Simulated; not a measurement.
# SmNi5, r2SCAN +U: a self-consistent calculation at fixed positions

Program: an electronic-structure code (development build), plane waves with its own PAW datasets. The cell matches entry 1538971 of the Crystallography Open Database, at 1.041 times its volume per atom.

## Input

Lengths are in Å, energies in eV and positions fractional. Keys for the starting density, mixing and convergence are left out.

```yaml
crystal:
  lattice:
    - [4.99279741, 0.0, 0.0]
    - [-2.49639871, 4.32388824, 0.0]
    - [0.0, 0.0, 4.03396949]
  atoms:
    - { symbol: Sm, position: [0.0, 0.0, 0.0], spin: 5.0 }
    - { symbol: Ni, position: [0.3333, 0.6667, 0.0], spin: 2.0 }
    - { symbol: Ni, position: [0.6666, 0.3333, 0.0], spin: 2.0 }
    - { symbol: Ni, position: [0.5, 0.0, 0.5], spin: 2.0 }
    - { symbol: Ni, position: [0.5, 0.5, 0.5], spin: 2.0 }
    - { symbol: Ni, position: [0.0, 0.5, 0.5], spin: 2.0 }
kpoints:
  mp_grid: { grid: [4, 4, 5], shift: [0.0, 0.0, 0.5] }
magnetization:
  spin_polarized: true
scf:
  occupations: { method: fermi_dirac }
hamiltonian:
  pseudopotentials: { kind: paw }
  xc: r2scan
  hubbard:
    projectors: all-electron-ortho-atomic
    sites:
      - { species: Ni, l: d, u: 4.16, j: 0.81 }
      - { species: Sm, l: f, u: 6.51, j: 0.48 }
basis:
  ecutwfc: 500
```

## Result

- Free energy: -37478.1944 eV per cell, -6246.3657 eV per atom (its zero depends on the PAW datasets)
- Energy extrapolated to zero smearing: -37478.1575 eV per cell
- Valence electrons: 106
- k-points at the start of the run: 42 (the crystal's symmetry wasn't imposed)
- Spin: collinear
- Total spin moment of the cell: about 1.7 μB

Electrons near each atom are the smooth valence density's integral over a sphere (radii in Å: Sm 1.40, Ni 1.38). The spheres may overlap, only waves up to 11 Å⁻¹ are summed, and the values aren't ionic charges. The spin moments are the program's own, from other spheres that don't overlap.

| Atom | Electrons | Spin moment, μB |
|---|---|---|
| Sm 1 | 13.57 | 5.22 |
| Ni 2 | 17.82 | -0.85 |
| Ni 3 | 17.82 | -0.85 |
| Ni 4 | 17.84 | -0.85 |
| Ni 5 | 17.83 | -0.86 |
| Ni 6 | 17.83 | -0.86 |

Long-wave Fourier components of the smooth valence density, as its integral over the cell times exp(-iG·r), in electrons:

| h k l | d, Å | Re | Im |
|---|---|---|---|
| 1 -1 0 | 4.324 | -19.8 | 0.00 |
| 1 0 0 | 4.324 | -19.8 | 0.00 |
| 0 1 0 | 4.324 | -19.8 | 0.00 |
| 0 0 1 | 4.034 | -4.34 | 0.00 |
| 1 -1 1 | 2.950 | 8.39 | 0.00 |
| 1 -1 -1 | 2.950 | 8.39 | 0.00 |
| 1 0 1 | 2.950 | 8.39 | 0.00 |
| 1 0 -1 | 2.950 | 8.39 | 0.00 |
| 0 1 1 | 2.950 | 8.40 | 0.00 |
| 0 1 -1 | 2.950 | 8.40 | 0.00 |
| 2 -1 0 | 2.496 | 19.1 | 0.02 |
| 1 -2 0 | 2.496 | 19.1 | 0.01 |
| 1 1 0 | 2.496 | 19.1 | 0.01 |
| 2 -2 0 | 2.162 | 27.9 | -0.01 |

A later search on this cell and these settings reached a lower state, so the state above isn't the ground state. An open f shell has many self-consistent states, and a run often ends in a higher one.
